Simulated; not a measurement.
# TePr, PBE: a self-consistent calculation at fixed positions

Program: an electronic-structure code (development build), plane waves with its own PAW datasets. The cell matches entry 1538170 of the Crystallography Open Database, at 0.977 times its volume per atom.

## Input

Lengths are in Å, energies in eV and positions fractional. Keys for the starting density, mixing and convergence are left out.

```yaml
crystal:
  lattice:
    - [0.0, 3.133649, 3.133649]
    - [3.133649, 0.0, 3.133649]
    - [3.133649, 3.133649, 0.0]
  atoms:
    - { symbol: Te, position: [0.5, 0.5, 0.5] }
    - { symbol: Pr, position: [0.0, 0.0, 0.0] }
kpoints:
  mp_grid: { grid: [5, 5, 5], shift: [0.0, 0.0, 0.0] }
magnetization:
  spin_polarized: false
scf:
  occupations: { method: fermi_dirac }
  lower_state_search: "off"
hamiltonian:
  pseudopotentials: { kind: paw }
  xc: pbe
basis:
  ecutwfc: 420
```

## Result

- Free energy: -13916.9577 eV per cell, -6958.4789 eV per atom (its zero depends on the PAW datasets)
- Energy extrapolated to zero smearing: -13916.7194 eV per cell
- Valence electrons: 29
- k-points at the start of the run: 10
- Spin: not polarised

Electrons near each atom are the smooth valence density's integral over a sphere (radii in Å: Te 1.40, Pr 1.40). The spheres may overlap, only waves up to 11 Å⁻¹ are summed, and the values aren't ionic charges.

| Atom | Electrons |
|---|---|
| Te 1 | 14.28 |
| Pr 2 | 10.45 |

Long-wave Fourier components of the smooth valence density, as its integral over the cell times exp(-iG·r), in electrons:

| h k l | d, Å | Re | Im |
|---|---|---|---|
| 0 0 1 | 3.618 | -3.85 | 0.00 |
| 0 1 0 | 3.618 | -3.85 | 0.00 |
| 1 0 0 | 3.618 | -3.85 | 0.00 |
| 1 1 1 | 3.618 | -3.85 | 0.00 |
| 0 1 1 | 3.134 | 15.7 | 0.00 |
| 1 0 1 | 3.134 | 15.7 | 0.00 |
| 1 1 0 | 3.134 | 15.7 | 0.00 |
| 0 1 -1 | 2.216 | 10.1 | 0.00 |
| 1 0 -1 | 2.216 | 10.1 | 0.00 |
| 1 1 2 | 2.216 | 10.1 | 0.00 |
| 1 -1 0 | 2.216 | 10.1 | 0.00 |
| 1 2 1 | 2.216 | 10.1 | 0.00 |
| 2 1 1 | 2.216 | 10.1 | 0.00 |
| 0 1 2 | 1.890 | -3.41 | 0.00 |

This state isn't known to be the ground state.
